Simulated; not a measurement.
# O4Ag4Be4, PBE with spin-orbit coupling: a self-consistent calculation at fixed positions

Program: an electronic-structure code (development build), plane waves with its own PAW datasets. The cell is a known structure type with other elements put in, at an estimated volume. It was generated, and needn't be a real material.

## Input

Lengths are in Å, energies in eV and positions fractional. Keys for the starting density, mixing and convergence are left out.

```yaml
crystal:
  lattice:
    - [0.0, 0.0, 4.472805]
    - [4.062907, -4.062907, 2.236403]
    - [4.062907, 4.062907, -2.236403]
  atoms:
    - { symbol: O, position: [0.2469, 0.2065, 0.2065] }
    - { symbol: O, position: [0.5466, 0.2065, 0.7935] }
    - { symbol: O, position: [0.2469, 0.7935, 0.7935] }
    - { symbol: O, position: [0.9596, 0.7935, 0.2065] }
    - { symbol: Ag, position: [0.398, 0.204, 0.5] }
    - { symbol: Ag, position: [0.398, 0.5, 0.796] }
    - { symbol: Ag, position: [0.102, 0.796, 0.5] }
    - { symbol: Ag, position: [0.102, 0.5, 0.204] }
    - { symbol: Be, position: [0.7413, 0.1771, 0.1771] }
    - { symbol: Be, position: [0.0816, 0.1771, 0.8229] }
    - { symbol: Be, position: [0.7413, 0.8229, 0.8229] }
    - { symbol: Be, position: [0.4358, 0.8229, 0.1771] }
kpoints:
  mp_grid: { grid: [5, 3, 3], shift: [0.5, 0.5, 0.5] }
magnetization:
  noncollinear: true
  spin_orbit: true
scf:
  occupations: { method: gaussian, width: 0.0131 }
hamiltonian:
  pseudopotentials: { kind: paw_fr }
  xc: pbe
basis:
  ecutwfc: 420
```

## Result

- Free energy: -32983.2449 eV per cell, -2748.6037 eV per atom (its zero depends on the PAW datasets)
- Energy extrapolated to zero smearing: -32983.2446 eV per cell
- Valence electrons: 108
- k-points at the start of the run: 16
- Spin: spinor wavefunctions, with every site's spin moment under 0.01 μB

Electrons near each atom are the smooth valence density's integral over a sphere (radii in Å: O 0.95, Ag 1.40, Be 1.31). The spheres may overlap, only waves up to 11 Å⁻¹ are summed, and the values aren't ionic charges.

| Atom | Electrons |
|---|---|
| O 1 | 6.12 |
| O 2 | 6.12 |
| O 3 | 6.12 |
| O 4 | 6.12 |
| Ag 5 | 19.95 |
| Ag 6 | 19.95 |
| Ag 7 | 19.95 |
| Ag 8 | 19.95 |
| Be 9 | 1.35 |
| Be 10 | 1.35 |
| Be 11 | 1.35 |
| Be 12 | 1.35 |

Long-wave Fourier components of the smooth valence density, as its integral over the cell times exp(-iG·r), in electrons:

| h k l | d, Å | Re | Im |
|---|---|---|---|
| 0 0 1 | 5.746 | -15.8 | 0.00 |
| 0 1 0 | 5.746 | -15.8 | 0.00 |
| 0 1 -1 | 4.063 | -14.9 | 0.00 |
| 0 1 1 | 4.063 | -14.9 | 0.00 |
| 1 0 0 | 3.918 | 0.11 | -41.3 |
| 1 0 -1 | 3.918 | 0.11 | 41.3 |
| 1 1 0 | 3.918 | 0.11 | 41.3 |
| 1 1 -1 | 3.918 | 0.11 | -41.3 |
| 0 0 2 | 2.873 | -11.2 | 0.00 |
| 0 2 0 | 2.873 | -11.2 | 0.00 |
| 1 0 1 | 2.820 | -0.08 | -17.0 |
| 1 0 -2 | 2.820 | -0.08 | 17.0 |
| 1 1 1 | 2.820 | -0.08 | 17.0 |
| 1 1 -2 | 2.820 | -0.08 | -17.0 |

This state isn't known to be the ground state.
